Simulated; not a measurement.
# Be7Co7, PBEsol: a self-consistent calculation at fixed positions

Program: an electronic-structure code (development build), plane waves with its own PAW datasets. The cell is a slab in vacuum. It was generated, and needn't be a real material.

## Input

Lengths are in Å, energies in eV and positions fractional. Keys for the starting density, mixing and convergence are left out.

```yaml
crystal:
  lattice:
    - [3.755707, 0.0, 0.0]
    - [-0.004842, -2.668729, 0.0]
    - [0.0, 0.0, 21.821412]
  atoms:
    - { symbol: Be, position: [0.710914, 0.974632, 0.049263] }
    - { symbol: Be, position: [0.274738, 0.030218, 0.129431] }
    - { symbol: Be, position: [0.711979, 0.960985, 0.220849] }
    - { symbol: Be, position: [0.218545, 0.945693, 0.30689] }
    - { symbol: Be, position: [0.739762, 0.088264, 0.3824] }
    - { symbol: Be, position: [0.257348, 0.901049, 0.471976] }
    - { symbol: Be, position: [0.754586, 0.035339, 0.563363] }
    - { symbol: Co, position: [0.16094, 0.604133, 0.051637] }
    - { symbol: Co, position: [0.803205, 0.466553, 0.127235] }
    - { symbol: Co, position: [0.203949, 0.542906, 0.215014] }
    - { symbol: Co, position: [0.725761, 0.441702, 0.299457] }
    - { symbol: Co, position: [0.178148, 0.374977, 0.382232] }
    - { symbol: Co, position: [0.705659, 0.417133, 0.473048] }
    - { symbol: Co, position: [0.238203, 0.397154, 0.556789] }
kpoints:
  mp_grid: { grid: [5, 7, 1], shift: [0.0, 0.0, 0.0] }
magnetization:
  spin_polarized: false
scf:
  occupations: { method: methfessel_paxton, width: 0.0219 }
  lower_state_search: "off"
hamiltonian:
  pseudopotentials: { kind: paw }
  xc: pbesol
basis:
  ecutwfc: 420
```

## Result

- Free energy: -36280.4882 eV per cell, -2591.4634 eV per atom (its zero depends on the PAW datasets)
- Energy extrapolated to zero smearing: -36280.4883 eV per cell
- Valence electrons: 133
- k-points at the start of the run: 18
- Spin: not polarised

Electrons near each atom are the smooth valence density's integral over a sphere (radii in Å: Be 1.31, Co 1.39). The spheres may overlap, only waves up to 11 Å⁻¹ are summed, and the values aren't ionic charges.

| Atom | Electrons |
|---|---|
| Be 1 | 2.41 |
| Be 2 | 2.57 |
| Be 3 | 2.47 |
| Be 4 | 2.60 |
| Be 5 | 3.05 |
| Be 6 | 2.38 |
| Be 7 | 2.13 |
| Co 8 | 17.05 |
| Co 9 | 17.23 |
| Co 10 | 17.00 |
| Co 11 | 17.18 |
| Co 12 | 17.25 |
| Co 13 | 16.99 |
| Co 14 | 16.79 |

Long-wave Fourier components of the smooth valence density, as its integral over the cell times exp(-iG·r), in electrons:

| h k l | d, Å | Re | Im |
|---|---|---|---|
| 0 0 1 | 21.821 | -20.9 | -65.1 |
| 0 0 2 | 10.911 | 15.4 | -14.0 |
| 0 0 3 | 7.274 | -12.5 | -9.24 |
| 0 0 4 | 5.455 | 2.55 | -21.3 |
| 0 0 5 | 4.364 | -6.49 | 0.74 |
| 1 0 0 | 3.756 | 16.7 | -10.3 |
| 1 0 1 | 3.701 | 13.8 | -10.3 |
| 1 0 -1 | 3.701 | 5.54 | 10.3 |
| 0 0 6 | 3.637 | -7.74 | -13.2 |
| 1 0 2 | 3.551 | -6.59 | -14.6 |
| 1 0 -2 | 3.551 | 9.53 | 0.08 |
| 1 0 3 | 3.337 | 12.4 | -17.1 |
| 1 0 -3 | 3.337 | -5.74 | 0.43 |
| 0 0 7 | 3.117 | -1.21 | -1.36 |

This state isn't known to be the ground state.
